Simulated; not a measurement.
# Tl3Sc, r2SCAN: a self-consistent calculation at fixed positions

Program: an electronic-structure code (development build), plane waves with its own PAW datasets. The cell is disordered. It was generated, and needn't be a real material.

## Input

Lengths are in Å, energies in eV and positions fractional. Keys for the starting density, mixing and convergence are left out.

```yaml
crystal:
  lattice:
    - [4.644568, -1.231292, 0.092932]
    - [1.114041, 4.496999, 0.034919]
    - [0.83042, 0.373933, 4.537533]
  atoms:
    - { symbol: Tl, position: [0.424883, 0.424249, 0.346238] }
    - { symbol: Tl, position: [0.808289, 0.480544, 0.78545] }
    - { symbol: Tl, position: [0.927851, 0.031506, 0.407001] }
    - { symbol: Sc, position: [0.376915, 0.950113, 0.875985] }
kpoints:
  mp_grid: { grid: [4, 4, 4], shift: [0.5, 0.0, 0.0] }
magnetization:
  spin_polarized: false
scf:
  occupations: { method: fermi_dirac }
  lower_state_search: "off"
hamiltonian:
  pseudopotentials: { kind: paw }
  xc: r2scan
basis:
  ecutwfc: 500
```

## Result

- Free energy: -36515.9874 eV per cell, -9128.9968 eV per atom (its zero depends on the PAW datasets)
- Energy extrapolated to zero smearing: -36515.9585 eV per cell
- Valence electrons: 50
- k-points at the start of the run: 32
- Spin: not polarised

Electrons near each atom are the smooth valence density's integral over a sphere (radii in Å: Tl 1.40, Sc 1.40). The spheres may overlap, only waves up to 11 Å⁻¹ are summed, and the values aren't ionic charges.

| Atom | Electrons |
|---|---|
| Tl 1 | 11.45 |
| Tl 2 | 11.45 |
| Tl 3 | 11.45 |
| Sc 4 | 9.36 |

Long-wave Fourier components of the smooth valence density, as its integral over the cell times exp(-iG·r), in electrons:

| h k l | d, Å | Re | Im |
|---|---|---|---|
| 1 0 0 | 4.731 | -2.40 | 3.17 |
| 0 1 0 | 4.591 | -0.86 | -4.96 |
| 0 0 1 | 4.518 | -5.51 | 1.89 |
| 1 0 1 | 3.598 | -10.1 | -1.53 |
| 0 1 1 | 3.460 | -3.92 | 3.13 |
| 1 -1 0 | 3.361 | 4.24 | -5.15 |
| 1 1 0 | 3.232 | 6.70 | -5.11 |
| 0 1 -1 | 3.024 | 4.33 | 5.44 |
| 1 0 -1 | 3.014 | 0.01 | -3.31 |
| 1 1 1 | 2.943 | 5.57 | -20.5 |
| 1 -1 1 | 2.732 | -2.73 | -20.4 |
| 1 -1 -1 | 2.663 | -20.4 | 7.92 |
| 1 1 -1 | 2.397 | -19.9 | 0.36 |
| 2 0 0 | 2.365 | 2.47 | 16.5 |

This state isn't known to be the ground state.
